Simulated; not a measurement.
# Bi6V10, a composed functional: a self-consistent calculation at fixed positions

Program: an electronic-structure code (development build), plane waves with its own PAW datasets. The cell is a known structure type with other elements put in, at an estimated volume. It was generated, and needn't be a real material.

## Input

Lengths are in Å, energies in eV and positions fractional. Keys for the starting density, mixing and convergence are left out.

```yaml
crystal:
  lattice:
    - [0.0, 7.660744, 0.0]
    - [7.660744, 0.0, 0.0]
    - [3.830372, 3.830372, -5.684156]
  atoms:
    - { symbol: Bi, position: [0.8448, 0.3448, 0.0] }
    - { symbol: Bi, position: [0.3448, 0.1552, 0.0] }
    - { symbol: Bi, position: [0.1552, 0.6552, 0.0] }
    - { symbol: Bi, position: [0.6552, 0.8448, 0.0] }
    - { symbol: V, position: [0.8103, 0.3103, 0.67] }
    - { symbol: V, position: [0.3103, 0.5197, 0.67] }
    - { symbol: V, position: [0.5197, 0.0197, 0.67] }
    - { symbol: V, position: [0.0197, 0.8103, 0.67] }
    - { symbol: V, position: [0.6897, 0.4803, 0.33] }
    - { symbol: V, position: [0.1897, 0.6897, 0.33] }
    - { symbol: V, position: [0.9803, 0.1897, 0.33] }
    - { symbol: V, position: [0.4803, 0.9803, 0.33] }
    - { symbol: V, position: [0.0, 0.0, 0.0] }
    - { symbol: V, position: [0.5, 0.5, 0.0] }
    - { symbol: Bi, position: [0.25, 0.25, 0.5] }
    - { symbol: Bi, position: [0.75, 0.75, 0.5] }
kpoints:
  mp_grid: { grid: [3, 3, 3], shift: [0.0, 0.0, 0.5] }
magnetization:
  spin_polarized: false
scf:
  occupations: { method: fermi_dirac }
  lower_state_search: "off"
hamiltonian:
  pseudopotentials: { kind: paw }
  xc: { exchange: { rpw86: 0.23, rpbe: 0.77 }, correlation: vwn5 }
basis:
  ecutwfc: 420
```

## Result

- Free energy: -104605.8003 eV per cell, -6537.8625 eV per atom (its zero depends on the PAW datasets)
- Energy extrapolated to zero smearing: -104605.3175 eV per cell
- Valence electrons: 220
- k-points at the start of the run: 6
- Spin: not polarised

Electrons near each atom are the smooth valence density's integral over a sphere (radii in Å: Bi 1.40, V 1.40). The spheres may overlap, only waves up to 11 Å⁻¹ are summed, and the values aren't ionic charges.

| Atom | Electrons |
|---|---|
| Bi 1 | 13.08 |
| Bi 2 | 13.08 |
| Bi 3 | 13.08 |
| Bi 4 | 13.08 |
| V 5 | 11.89 |
| V 6 | 11.89 |
| V 7 | 11.89 |
| V 8 | 11.89 |
| V 9 | 11.89 |
| V 10 | 11.89 |
| V 11 | 11.89 |
| V 12 | 11.89 |
| V 13 | 11.98 |
| V 14 | 11.98 |
| Bi 15 | 13.02 |
| Bi 16 | 13.02 |

Long-wave Fourier components of the smooth valence density, as its integral over the cell times exp(-iG·r), in electrons:

| h k l | d, Å | Re | Im |
|---|---|---|---|
| 0 0 1 | 5.684 | 3.43 | 0.00 |
| 1 1 1 | 5.417 | -2.23 | 0.00 |
| 1 -1 0 | 5.417 | -2.23 | 0.00 |
| 1 1 0 | 3.921 | 1.26 | 0.00 |
| 1 1 2 | 3.921 | 1.26 | 0.00 |
| 1 -1 1 | 3.921 | 1.26 | 0.00 |
| 1 -1 -1 | 3.921 | 1.26 | 0.00 |
| 0 2 1 | 3.830 | 5.15 | 0.00 |
| 2 0 1 | 3.830 | 5.15 | 0.00 |
| 1 2 1 | 3.280 | 0.89 | 0.00 |
| 1 2 2 | 3.280 | 0.89 | 0.00 |
| 1 -2 0 | 3.280 | -0.89 | 0.00 |
| 1 -2 -1 | 3.280 | -0.89 | 0.00 |
| 2 1 1 | 3.280 | -0.89 | 0.00 |

This state isn't known to be the ground state.
